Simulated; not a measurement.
# Co2IrErB2, r2SCAN: a self-consistent calculation at fixed positions

Program: an electronic-structure code (development build), plane waves with its own PAW datasets. The cell is a crystal's, with a point defect. It was generated, and needn't be a real material.

## Input

Lengths are in Å, energies in eV and positions fractional. Keys for the starting density, mixing and convergence are left out.

```yaml
crystal:
  lattice:
    - [2.599449, 4.495128, -0.016023]
    - [-2.589138, 4.489175, 0.017616]
    - [-0.01994, 0.000545, 3.069702]
  atoms:
    - { symbol: Co, position: [0.496069, 0.509085, 0.505497] }
    - { symbol: Co, position: [0.504139, 0.000511, 0.484483] }
    - { symbol: Ir, position: [0.997167, 0.499931, 0.506416] }
    - { symbol: Er, position: [0.998891, 0.001556, 0.997157] }
    - { symbol: B, position: [0.341864, 0.330903, 0.994347] }
    - { symbol: B, position: [0.666554, 0.666811, 0.993261] }
kpoints:
  mp_grid: { grid: [4, 4, 6], shift: [0.5, 0.5, 0.0] }
magnetization:
  spin_polarized: false
scf:
  occupations: { method: cold, width: 0.1534 }
hamiltonian:
  pseudopotentials: { kind: paw }
  xc: r2scan
basis:
  ecutwfc: 500
```

## Result

- Free energy: -34623.9956 eV per cell, -5770.6659 eV per atom (its zero depends on the PAW datasets)
- Energy extrapolated to zero smearing: -34623.9725 eV per cell
- Valence electrons: 79
- k-points at the start of the run: 48
- Spin: not polarised

Electrons near each atom are the smooth valence density's integral over a sphere (radii in Å: Co 1.39, Ir 1.40, Er 1.40, B 1.15). The spheres may overlap, only waves up to 11 Å⁻¹ are summed, and the values aren't ionic charges.

| Atom | Electrons |
|---|---|
| Co 1 | 17.23 |
| Co 2 | 17.22 |
| Ir 3 | 16.51 |
| Er 4 | 20.11 |
| B 5 | 3.01 |
| B 6 | 3.08 |

Long-wave Fourier components of the smooth valence density, as its integral over the cell times exp(-iG·r), in electrons:

| h k l | d, Å | Re | Im |
|---|---|---|---|
| 1 0 0 | 4.497 | -0.65 | 0.44 |
| 1 1 0 | 4.492 | 2.55 | -0.30 |
| 0 1 0 | 4.488 | 2.53 | 0.60 |
| 0 0 1 | 3.070 | -18.1 | 0.00 |
| 2 1 0 | 2.596 | 6.53 | -0.91 |
| 1 -1 0 | 2.594 | 6.50 | 1.20 |
| 1 2 0 | 2.591 | 0.21 | 1.39 |
| 1 0 -1 | 2.549 | 26.4 | -1.30 |
| 0 1 1 | 2.547 | 20.2 | -2.43 |
| 1 1 1 | 2.535 | 20.1 | 1.54 |
| 1 1 -1 | 2.534 | 20.0 | -1.20 |
| 1 0 1 | 2.522 | 26.4 | 1.20 |
| 0 1 -1 | 2.520 | 20.0 | 0.93 |
| 2 0 0 | 2.249 | 38.8 | 0.42 |

A later search on this cell and these settings reached a state 1.5 meV per atom lower, so the state above isn't the ground state.
